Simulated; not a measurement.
# B4Ce2C4, r2SCAN: a self-consistent calculation at fixed positions

Program: an electronic-structure code (development build), plane waves with its own PAW datasets. The cell matches entry 1526159 of the Crystallography Open Database, at 1.000 times its volume per atom.

## Input

Lengths are in Å, energies in eV and positions fractional. Keys for the starting density, mixing and convergence are left out.

```yaml
crystal:
  lattice:
    - [5.38944632, 0.0, 0.0]
    - [0.0, 5.38944632, 0.0]
    - [0.0, 0.0, 3.85938868]
  atoms:
    - { symbol: B, position: [0.3608, 0.8608, 0.5], spin: 0.0 }
    - { symbol: B, position: [0.1392, 0.3608, 0.5], spin: 0.0 }
    - { symbol: B, position: [0.6392, 0.1392, 0.5], spin: 0.0 }
    - { symbol: B, position: [0.8608, 0.6392, 0.5], spin: 0.0 }
    - { symbol: Ce, position: [0.0, 0.0, 0.0], spin: 1.0 }
    - { symbol: Ce, position: [0.5, 0.5, 0.0], spin: -1.0 }
    - { symbol: C, position: [0.1605, 0.6605, 0.5], spin: 0.0 }
    - { symbol: C, position: [0.3395, 0.1605, 0.5], spin: 0.0 }
    - { symbol: C, position: [0.8395, 0.3395, 0.5], spin: 0.0 }
    - { symbol: C, position: [0.6605, 0.8395, 0.5], spin: 0.0 }
kpoints:
  mp_grid: { grid: [4, 4, 5], shift: [0.0, 0.0, 0.5] }
magnetization:
  spin_polarized: true
scf:
  occupations: { method: methfessel_paxton, width: 0.2701 }
hamiltonian:
  pseudopotentials: { kind: paw }
  xc: r2scan
basis:
  ecutwfc: 500
```

## Result

- Free energy: -14817.4866 eV per cell, -1481.7487 eV per atom (its zero depends on the PAW datasets)
- Energy extrapolated to zero smearing: -14817.4915 eV per cell
- Valence electrons: 52
- k-points at the start of the run: 42 (the crystal's symmetry wasn't imposed)
- Spin: collinear
- Total spin moment of the cell: about 0.0 μB

Electrons near each atom are the smooth valence density's integral over a sphere (radii in Å: B 1.15, Ce 1.40, C 1.06). The spheres may overlap, only waves up to 11 Å⁻¹ are summed, and the values aren't ionic charges. The spin moments are the program's own, from other spheres that don't overlap.

| Atom | Electrons | Spin moment, μB |
|---|---|---|
| B 1 | 3.76 | 0.00 |
| B 2 | 3.76 | 0.00 |
| B 3 | 3.76 | 0.00 |
| B 4 | 3.76 | 0.00 |
| Ce 5 | 9.39 | 0.87 |
| Ce 6 | 9.39 | -0.87 |
| C 7 | 4.29 | 0.00 |
| C 8 | 4.29 | 0.00 |
| C 9 | 4.29 | 0.00 |
| C 10 | 4.29 | 0.00 |

Long-wave Fourier components of the smooth valence density, as its integral over the cell times exp(-iG·r), in electrons:

| h k l | d, Å | Re | Im |
|---|---|---|---|
| 0 0 1 | 3.859 | -6.36 | 0.00 |
| 1 1 0 | 3.811 | 6.46 | 0.00 |
| 1 -1 0 | 3.811 | 6.46 | 0.00 |
| 1 1 1 | 2.712 | 11.9 | 0.00 |
| 1 1 -1 | 2.712 | 11.9 | 0.00 |
| 1 -1 1 | 2.712 | 11.9 | 0.00 |
| 1 -1 -1 | 2.712 | 11.9 | 0.00 |
| 0 2 0 | 2.695 | 2.73 | 0.00 |
| 2 0 0 | 2.695 | 2.74 | 0.00 |
| 1 2 0 | 2.410 | -2.87 | 0.00 |
| 1 -2 0 | 2.410 | 2.87 | 0.00 |
| 2 1 0 | 2.410 | 2.87 | 0.00 |
| 2 -1 0 | 2.410 | -2.87 | 0.00 |
| 0 2 1 | 2.209 | 7.86 | 0.00 |

This state isn't known to be the ground state. An open f shell has many self-consistent states, and a run often ends in a higher one.
